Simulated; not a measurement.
# Ge4Se4, a composed functional: a self-consistent calculation at fixed positions

Program: an electronic-structure code (development build), plane waves with its own PAW datasets. The cell is a known structure type with other elements put in, at an estimated volume, with no exact symmetry. It was generated, and needn't be a real material.

## Input

Lengths are in Å, energies in eV and positions fractional. Keys for the starting density, mixing and convergence are left out.

```yaml
crystal:
  lattice:
    - [10.89430977, -0.17944939, 0.15469486]
    - [-0.06268714, 3.77810353, -0.11373003]
    - [0.06368878, -0.13403893, 4.61823507]
  atoms:
    - { symbol: Ge, position: [0.376989, 0.248025, 0.176738] }
    - { symbol: Ge, position: [0.123193, 0.768194, 0.677865] }
    - { symbol: Ge, position: [0.867839, 0.263176, 0.318371] }
    - { symbol: Ge, position: [0.623514, 0.727936, 0.85121] }
    - { symbol: Se, position: [0.145205, 0.261805, 0.122557] }
    - { symbol: Se, position: [0.366034, 0.741677, 0.599329] }
    - { symbol: Se, position: [0.642828, 0.257208, 0.401412] }
    - { symbol: Se, position: [0.862368, 0.741533, 0.891666] }
kpoints:
  mp_grid: { grid: [2, 5, 4], shift: [0.5, 0.0, 0.0] }
magnetization:
  spin_polarized: false
scf:
  occupations: { method: fermi_dirac }
  lower_state_search: "off"
hamiltonian:
  pseudopotentials: { kind: paw }
  xc: { exchange: pbe, correlation: lda }
basis:
  ecutwfc: 420
```

## Result

- Free energy: -39353.2152 eV per cell, -4919.1519 eV per atom (its zero depends on the PAW datasets)
- Energy extrapolated to zero smearing: -39353.2016 eV per cell
- Valence electrons: 120
- k-points at the start of the run: 20
- Spin: not polarised

Electrons near each atom are the smooth valence density's integral over a sphere (radii in Å: Ge 1.40, Se 1.40). The spheres may overlap, only waves up to 11 Å⁻¹ are summed, and the values aren't ionic charges.

| Atom | Electrons |
|---|---|
| Ge 1 | 12.61 |
| Ge 2 | 12.51 |
| Ge 3 | 12.65 |
| Ge 4 | 12.53 |
| Se 5 | 15.03 |
| Se 6 | 15.03 |
| Se 7 | 15.07 |
| Se 8 | 15.03 |

Long-wave Fourier components of the smooth valence density, as its integral over the cell times exp(-iG·r), in electrons:

| h k l | d, Å | Re | Im |
|---|---|---|---|
| 1 0 0 | 10.887 | -0.99 | 0.64 |
| 2 0 0 | 5.444 | -10.7 | 0.53 |
| 0 0 1 | 4.611 | 0.37 | -2.07 |
| 1 0 1 | 4.287 | 10.4 | 1.54 |
| 1 0 -1 | 4.206 | 11.4 | 0.55 |
| 0 1 0 | 3.772 | -3.79 | -0.16 |
| 3 0 0 | 3.629 | -1.88 | -1.59 |
| 1 -1 0 | 3.600 | 0.85 | -2.76 |
| 2 0 1 | 3.565 | 7.36 | 2.03 |
| 1 1 0 | 3.529 | 1.10 | -1.88 |
| 2 0 -1 | 3.473 | -7.01 | -3.19 |
| 2 -1 0 | 3.147 | 5.39 | -3.62 |
| 2 1 0 | 3.055 | -4.04 | 2.92 |
| 0 1 -1 | 3.007 | 59.8 | 1.20 |

This state isn't known to be the ground state.
